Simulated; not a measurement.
# CoOBa4, r2SCAN: a self-consistent calculation at fixed positions

Program: an electronic-structure code (development build), plane waves with its own PAW datasets. The system is an isolated atom, molecule or cluster in a periodic box.

## Input

Lengths are in Å, energies in eV and positions fractional. Keys for the starting density, mixing and convergence are left out.

```yaml
crystal:
  lattice:
    - [15.09703, 0.0, 0.0]
    - [0.0, 15.09703, 0.0]
    - [0.0, 0.0, 15.09703]
  atoms:
    - { symbol: Co, position: [0.5, 0.5, 0.5], spin: 0.23 }
    - { symbol: O, position: [0.5, 0.631095056, 0.5] }
    - { symbol: Ba, position: [0.368904944, 0.631095056, 0.368904944] }
    - { symbol: Ba, position: [0.368904944, 0.368904944, 0.368904944] }
    - { symbol: Ba, position: [0.631095056, 0.368904944, 0.368904944] }
    - { symbol: Ba, position: [0.631095056, 0.631095056, 0.368904944] }
kpoints:
  mp_grid: { grid: [1, 1, 1], shift: [0.0, 0.0, 0.0] }
magnetization:
  spin_polarized: true
scf:
  occupations: { method: gaussian, width: 0.0248 }
  lower_state_search: "off"
hamiltonian:
  pseudopotentials: { kind: paw }
  xc: r2scan
basis:
  ecutwfc: 500
```

## Result

- Free energy: -29552.2644 eV per cell, -4925.3774 eV per atom (its zero depends on the PAW datasets)
- Valence electrons: 63
- Spin: collinear
- Total spin moment of the cell: about 1.0 μB

Electrons near each atom are the smooth valence density's integral over a sphere (radii in Å: Co 1.39, O 0.95, Ba 1.40). The spheres may overlap, only waves up to 11 Å⁻¹ are summed, and the values aren't ionic charges. The spin moments are the program's own, from other spheres that don't overlap.

| Atom | Electrons | Spin moment, μB |
|---|---|---|
| Co 1 | 16.09 | 2.15 |
| O 2 | 5.51 | 0.16 |
| Ba 3 | 7.31 | -0.06 |
| Ba 4 | 7.31 | -0.09 |
| Ba 5 | 7.31 | -0.09 |
| Ba 6 | 7.31 | -0.06 |

Long-wave Fourier components of the smooth valence density, as its integral over the cell times exp(-iG·r), in electrons:

| h k l | d, Å | Re | Im |
|---|---|---|---|
| 0 0 1 | 15.097 | -48.4 | -27.5 |
| 0 1 0 | 15.097 | -46.9 | 4.47 |
| 1 0 0 | 15.097 | -48.8 | 0.00 |
| 0 1 1 | 10.675 | 37.2 | 13.5 |
| 0 1 -1 | 10.675 | 37.4 | -22.3 |
| 1 0 1 | 10.675 | 39.2 | 17.9 |
| 1 0 -1 | 10.675 | 39.2 | -17.9 |
| 1 1 0 | 10.675 | 37.3 | -4.50 |
| 1 -1 0 | 10.675 | 37.3 | 4.50 |
| 1 1 1 | 8.716 | -31.1 | -7.14 |
| 1 1 -1 | 8.716 | -31.2 | 15.9 |
| 1 -1 1 | 8.716 | -31.2 | -15.9 |
| 1 -1 -1 | 8.716 | -31.1 | 7.14 |
| 0 0 2 | 7.548 | 19.5 | 31.9 |

This state isn't known to be the ground state.
